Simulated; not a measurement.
# F8Ba2Cr2, a composed functional: a self-consistent calculation at fixed positions

Program: an electronic-structure code (development build), plane waves with its own PAW datasets. The cell is a known structure type with other elements put in, at an estimated volume. It was generated, and needn't be a real material.

## Input

Lengths are in Å, energies in eV and positions fractional. Keys for the starting density, mixing and convergence are left out.

```yaml
crystal:
  lattice:
    - [4.52941782, 0.0, 0.0]
    - [2.26470942, -7.06937255, 0.0]
    - [0.0, 0.0, -5.61724764]
  atoms:
    - { symbol: F, position: [0.9321, 0.1358, 0.965] }
    - { symbol: F, position: [0.0679, 0.8642, 0.465] }
    - { symbol: F, position: [0.4812, 0.0376, 0.6635] }
    - { symbol: F, position: [0.5188, 0.9624, 0.1635] }
    - { symbol: F, position: [0.302, 0.396, 0.7573] }
    - { symbol: F, position: [0.698, 0.604, 0.2573] }
    - { symbol: F, position: [0.3291, 0.3418, 0.245] }
    - { symbol: F, position: [0.6709, 0.6582, 0.745] }
    - { symbol: Ba, position: [0.137, 0.726, 0.0] }
    - { symbol: Ba, position: [0.863, 0.274, 0.5] }
    - { symbol: Cr, position: [0.4074, 0.1852, 0.9761] }
    - { symbol: Cr, position: [0.5926, 0.8148, 0.4761] }
kpoints:
  mp_grid: { grid: [4, 3, 3], shift: [0.0, 0.5, 0.5] }
magnetization:
  spin_polarized: false
scf:
  occupations: { method: fermi_dirac }
  lower_state_search: "off"
hamiltonian:
  pseudopotentials: { kind: paw }
  xc: { exchange: { pbe: 0.42, slater: 0.58 }, correlation: lyp }
basis:
  ecutwfc: 420
```

## Result

- Free energy: -24655.9724 eV per cell, -2054.6644 eV per atom (its zero depends on the PAW datasets)
- Energy extrapolated to zero smearing: -24655.6538 eV per cell
- Valence electrons: 104
- k-points at the start of the run: 14
- Spin: not polarised

Electrons near each atom are the smooth valence density's integral over a sphere (radii in Å: F 0.96, Ba 1.40, Cr 1.40). The spheres may overlap, only waves up to 11 Å⁻¹ are summed, and the values aren't ionic charges.

| Atom | Electrons |
|---|---|
| F 1 | 6.64 |
| F 2 | 6.64 |
| F 3 | 6.73 |
| F 4 | 6.73 |
| F 5 | 6.70 |
| F 6 | 6.70 |
| F 7 | 6.71 |
| F 8 | 6.71 |
| Ba 9 | 7.30 |
| Ba 10 | 7.30 |
| Cr 11 | 13.92 |
| Cr 12 | 13.92 |

Long-wave Fourier components of the smooth valence density, as its integral over the cell times exp(-iG·r), in electrons:

| h k l | d, Å | Re | Im |
|---|---|---|---|
| 0 1 0 | 7.069 | 11.6 | 0.00 |
| 0 1 1 | 4.398 | 4.81 | -17.6 |
| 0 1 -1 | 4.398 | -4.81 | -17.6 |
| 1 0 0 | 4.314 | -22.4 | 0.00 |
| 1 1 0 | 4.314 | -22.4 | 0.00 |
| 0 2 0 | 3.535 | -15.4 | 0.00 |
| 1 0 1 | 3.421 | 2.58 | -12.8 |
| 1 0 -1 | 3.421 | -2.58 | -12.8 |
| 1 1 1 | 3.421 | -2.58 | 12.8 |
| 1 1 -1 | 3.421 | 2.58 | 12.8 |
| 1 2 0 | 3.266 | 10.2 | 0.00 |
| 1 -1 0 | 3.266 | 10.2 | 0.00 |
| 0 2 1 | 2.992 | 8.14 | -22.7 |
| 0 2 -1 | 2.992 | -8.14 | -22.7 |

This state isn't known to be the ground state.
